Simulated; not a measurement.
# SrVO3, LDA with spin-orbit coupling: a self-consistent calculation at fixed positions

Program: an electronic-structure code (development build), plane waves with its own PAW datasets. The cell is strained, with displaced atoms. It was generated, and needn't be a real material.

## Input

Lengths are in Å, energies in eV and positions fractional. Keys for the starting density, mixing and convergence are left out.

```yaml
crystal:
  lattice:
    - [4.014073, 0.027381, -0.044535]
    - [0.027381, 3.90368, -0.051756]
    - [-0.044535, -0.051756, 3.911591]
  atoms:
    - { symbol: Sr, position: [0.97956, 0.99091, 0.988001] }
    - { symbol: V, position: [0.509314, 0.504873, 0.491512], spin: 2, spin_axis: [-0.78789, 0.43718, 0.43371] }
    - { symbol: O, position: [0.481167, 0.000854, 0.502094] }
    - { symbol: O, position: [0.98737, 0.508514, 0.502223] }
    - { symbol: O, position: [0.485797, 0.501225, 0.995427] }
kpoints:
  mp_grid: { grid: [5, 5, 5], shift: [0.0, 0.5, 0.0] }
magnetization:
  noncollinear: true
  spin_orbit: true
scf:
  occupations: { method: fermi_dirac }
hamiltonian:
  pseudopotentials: { kind: paw_fr }
  xc: lda
basis:
  ecutwfc: 420
```

## Result

- Free energy: -7977.7261 eV per cell, -1595.5452 eV per atom (its zero depends on the PAW datasets)
- Energy extrapolated to zero smearing: -7977.6896 eV per cell
- Valence electrons: 41
- k-points at the start of the run: 125
- Spin: spinor wavefunctions
- Total spin moment of the cell: about (0.2, -0.1, -0.1) μB

Electrons near each atom are the smooth valence density's integral over a sphere (radii in Å: Sr 1.40, V 1.40, O 0.95). The spheres may overlap, only waves up to 11 Å⁻¹ are summed, and the values aren't ionic charges. The spin moments are the program's own, under a smooth weight round each atom that overlaps its neighbours', so an atom can show some of a neighbour's spin and they needn't add up to the total.

| Atom | Electrons | Spin moment (x, y, z), μB |
|---|---|---|
| Sr 1 | 8.04 | 0.00, 0.00, 0.00 |
| V 2 | 13.10 | 0.21, -0.12, -0.11 |
| O 3 | 5.65 | 0.01, -0.01, -0.01 |
| O 4 | 5.64 | 0.03, -0.01, -0.01 |
| O 5 | 5.65 | 0.03, -0.02, -0.02 |

Long-wave Fourier components of the smooth valence density, as its integral over the cell times exp(-iG·r), in electrons:

| h k l | d, Å | Re | Im |
|---|---|---|---|
| 1 0 0 | 4.013 | -8.69 | 0.71 |
| 0 0 1 | 3.910 | -8.65 | 0.23 |
| 0 1 0 | 3.902 | -8.65 | 0.93 |
| 1 0 -1 | 2.832 | 7.76 | -0.77 |
| 1 1 0 | 2.817 | 7.70 | -0.17 |
| 0 1 -1 | 2.799 | 7.71 | -0.78 |
| 1 -1 0 | 2.779 | 7.71 | -0.61 |
| 1 0 1 | 2.770 | 7.57 | 0.47 |
| 0 1 1 | 2.727 | 7.47 | 0.42 |
| 1 1 -1 | 2.324 | 7.41 | 2.10 |
| 1 -1 1 | 2.269 | 7.01 | 1.53 |
| 1 -1 -1 | 2.262 | 7.02 | 1.76 |
| 1 1 1 | 2.249 | 6.87 | 1.78 |
| 2 0 0 | 2.006 | 16.7 | 1.64 |

This state isn't known to be the ground state.
